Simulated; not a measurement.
# NaSn, a composed functional: a self-consistent calculation at fixed positions

Program: an electronic-structure code (development build), plane waves with its own PAW datasets. The cell is a known structure type with other elements put in, then strained and with its atoms displaced. It was generated, and needn't be a real material.

## Input

Lengths are in Å, energies in eV and positions fractional. Keys for the starting density, mixing and convergence are left out.

```yaml
crystal:
  lattice:
    - [0.021665, 2.955733, 2.934513]
    - [2.897669, 0.04423, 2.911947]
    - [2.91549, 2.950988, 0.02641]
  atoms:
    - { symbol: Na, position: [0.003609, 0.997918, 0.000827] }
    - { symbol: Sn, position: [0.523816, 0.520613, 0.460221] }
kpoints:
  mp_grid: { grid: [3, 3, 3], shift: [0, 0, 0] }
magnetization:
  spin_polarized: false
scf:
  occupations: { method: methfessel_paxton, width: 0.2022 }
hamiltonian:
  pseudopotentials: { kind: paw }
  xc:
    exchange: pbe
    correlation: pbe
    exx: { coeff: 0.448, omega: 0.291 }
basis:
  ecutwfc: 420
```

## Result

The hybrid ran on the mesh above. Its free energy and density were then corrected to a 5×5×5 mesh, by adding the change that a PBE run showed between the two meshes.

- Free energy: -7517.2928 eV per cell, -3758.6464 eV per atom (its zero depends on the PAW datasets)
- Valence electrons: 23
- k-points at the start of the run: 14
- Spin: not polarised

Electrons near each atom are the smooth valence density's integral over a sphere (radii in Å: Na 1.40, Sn 1.40). The spheres may overlap, only waves up to 11 Å⁻¹ are summed, and the values aren't ionic charges.

| Atom | Electrons |
|---|---|
| Na 1 | 8.52 |
| Sn 2 | 12.13 |

Long-wave Fourier components of the smooth valence density, as the integral over the cell of the density times exp(-iG·r), in electrons:

| h k l | d, Å | Re | Im |
|---|---|---|---|
| 1 1 1 | 3.398 | -1.97 | 0.16 |
| 1 0 0 | 3.365 | -1.83 | 1.17 |
| 0 0 1 | 3.358 | -1.66 | -2.24 |
| 0 1 0 | 3.330 | -1.83 | 1.23 |
| 1 0 1 | 2.931 | 14.4 | 0.61 |
| 1 1 0 | 2.910 | 14.1 | -2.24 |
| 0 1 1 | 2.896 | 14.3 | 0.99 |
| 2 1 1 | 2.082 | 10.9 | -1.19 |
| 1 1 2 | 2.074 | 10.9 | 1.10 |
| 1 2 1 | 2.054 | 10.8 | -0.87 |
| 1 0 -1 | 2.051 | 10.5 | -2.22 |
| 0 1 -1 | 2.048 | 10.5 | -1.92 |
| 1 -1 0 | 2.046 | 10.8 | -0.30 |
| 2 1 2 | 1.779 | 0.43 | -0.52 |

This state isn't known to be the ground state.
